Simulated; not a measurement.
# Sn4Ag4Sr2, r2SCAN: a self-consistent calculation at fixed positions

Program: an electronic-structure code (development build), plane waves with its own PAW datasets. The cell is a slab in vacuum. It was generated, and needn't be a real material.

## Input

Lengths are in Å, energies in eV and positions fractional. Keys for the starting density, mixing and convergence are left out.

```yaml
crystal:
  lattice:
    - [4.685758, 0.0, 0.0]
    - [0.0082, 4.687277, 0.0]
    - [0.0, 0.0, 22.61402]
  atoms:
    - { symbol: Sn, position: [0.572171, 0.472283, 0.083289] }
    - { symbol: Sn, position: [0.033235, 0.948665, 0.343076] }
    - { symbol: Sn, position: [0.063414, 0.938907, 0.226498] }
    - { symbol: Sn, position: [0.567127, 0.461967, 0.475654] }
    - { symbol: Ag, position: [0.054749, 0.445232, 0.147161] }
    - { symbol: Ag, position: [0.535457, 0.916535, 0.400311] }
    - { symbol: Ag, position: [0.556986, 0.894377, 0.154908] }
    - { symbol: Ag, position: [0.060897, 0.44522, 0.415029] }
    - { symbol: Sr, position: [0.046207, 0.944415, 0.02244] }
    - { symbol: Sr, position: [0.567126, 0.413123, 0.29193] }
kpoints:
  mp_grid: { grid: [4, 4, 1], shift: [0.5, 0.5, 0.0] }
magnetization:
  spin_polarized: false
scf:
  occupations: { method: fermi_dirac }
  lower_state_search: "off"
hamiltonian:
  pseudopotentials: { kind: paw }
  xc: r2scan
basis:
  ecutwfc: 500
```

## Result

- Free energy: -61681.0288 eV per cell, -6168.1029 eV per atom (its zero depends on the PAW datasets)
- Energy extrapolated to zero smearing: -61680.9272 eV per cell
- Valence electrons: 152
- k-points at the start of the run: 8
- Spin: not polarised

Electrons near each atom are the smooth valence density's integral over a sphere (radii in Å: Sn 1.40, Ag 1.40, Sr 1.40). The spheres may overlap, only waves up to 11 Å⁻¹ are summed, and the values aren't ionic charges.

| Atom | Electrons |
|---|---|
| Sn 1 | 12.33 |
| Sn 2 | 12.44 |
| Sn 3 | 12.32 |
| Sn 4 | 12.16 |
| Ag 5 | 18.07 |
| Ag 6 | 18.15 |
| Ag 7 | 18.10 |
| Ag 8 | 18.10 |
| Sr 9 | 7.93 |
| Sr 10 | 8.00 |

Long-wave Fourier components of the smooth valence density, as its integral over the cell times exp(-iG·r), in electrons:

| h k l | d, Å | Re | Im |
|---|---|---|---|
| 0 0 1 | 22.614 | -9.73 | -96.4 |
| 0 0 2 | 11.307 | 5.13 | 1.55 |
| 0 0 3 | 7.538 | -18.4 | -51.6 |
| 0 0 4 | 5.654 | -33.5 | 28.2 |
| 0 1 0 | 4.687 | -4.09 | 8.83 |
| 1 0 0 | 4.686 | 0.47 | 1.44 |
| 0 1 1 | 4.590 | 12.3 | -2.63 |
| 0 1 -1 | 4.590 | -4.07 | 8.94 |
| 1 0 1 | 4.588 | 3.84 | -5.38 |
| 1 0 -1 | 4.588 | 6.28 | 5.43 |
| 0 0 5 | 4.523 | 17.1 | 7.46 |
| 0 1 2 | 4.330 | -20.3 | 4.84 |
| 0 1 -2 | 4.330 | -21.5 | -15.9 |
| 1 0 2 | 4.329 | -9.21 | 9.77 |

This state isn't known to be the ground state.
